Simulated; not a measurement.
# HgNMn3, PBEsol: a self-consistent calculation at fixed positions

Program: an electronic-structure code (development build), plane waves with its own PAW datasets. The cell is a known structure type with other elements put in, at an estimated volume. It was generated, and needn't be a real material.

## Input

Lengths are in Å, energies in eV and positions fractional. Keys for the starting density, mixing and convergence are left out.

```yaml
crystal:
  lattice:
    - [4.109637, 0.0, 0.0]
    - [0.0, 4.109637, 0.0]
    - [0.0, 0.0, 4.109637]
  atoms:
    - { symbol: Hg, position: [0.0, 0.0, 0.0] }
    - { symbol: "N", position: [0.5, 0.5, 0.5] }
    - { symbol: Mn, position: [0.0, 0.5, 0.5] }
    - { symbol: Mn, position: [0.5, 0.0, 0.5] }
    - { symbol: Mn, position: [0.5, 0.5, 0.0] }
kpoints:
  mp_grid: { grid: [5, 5, 5], shift: [0.0, 0.0, 0.0] }
magnetization:
  spin_polarized: false
scf:
  occupations: { method: fermi_dirac }
  lower_state_search: "off"
hamiltonian:
  pseudopotentials: { kind: paw }
  xc: pbesol
basis:
  ecutwfc: 420
```

## Result

- Free energy: -25651.0890 eV per cell, -5130.2178 eV per atom (its zero depends on the PAW datasets)
- Energy extrapolated to zero smearing: -25650.9071 eV per cell
- Valence electrons: 70
- k-points at the start of the run: 10
- Spin: not polarised

Electrons near each atom are the smooth valence density's integral over a sphere (radii in Å: Hg 1.40, N 1.02, Mn 1.40). The spheres may overlap, only waves up to 11 Å⁻¹ are summed, and the values aren't ionic charges.

| Atom | Electrons |
|---|---|
| Hg 1 | 18.69 |
| N 2 | 4.90 |
| Mn 3 | 14.52 |
| Mn 4 | 14.52 |
| Mn 5 | 14.52 |

Long-wave Fourier components of the smooth valence density, as its integral over the cell times exp(-iG·r), in electrons:

| h k l | d, Å | Re | Im |
|---|---|---|---|
| 0 0 1 | 4.110 | -0.75 | 0.00 |
| 0 1 0 | 4.110 | -0.75 | 0.00 |
| 1 0 0 | 4.110 | -0.75 | 0.00 |
| 0 1 1 | 2.906 | 5.15 | 0.00 |
| 0 1 -1 | 2.906 | 5.15 | 0.00 |
| 1 0 1 | 2.906 | 5.15 | 0.00 |
| 1 0 -1 | 2.906 | 5.15 | 0.00 |
| 1 1 0 | 2.906 | 5.15 | 0.00 |
| 1 -1 0 | 2.906 | 5.15 | 0.00 |
| 1 1 1 | 2.373 | 33.4 | 0.00 |
| 1 1 -1 | 2.373 | 33.4 | 0.00 |
| 1 -1 1 | 2.373 | 33.4 | 0.00 |
| 1 -1 -1 | 2.373 | 33.4 | 0.00 |
| 0 0 2 | 2.055 | 33.2 | 0.00 |

This state isn't known to be the ground state.
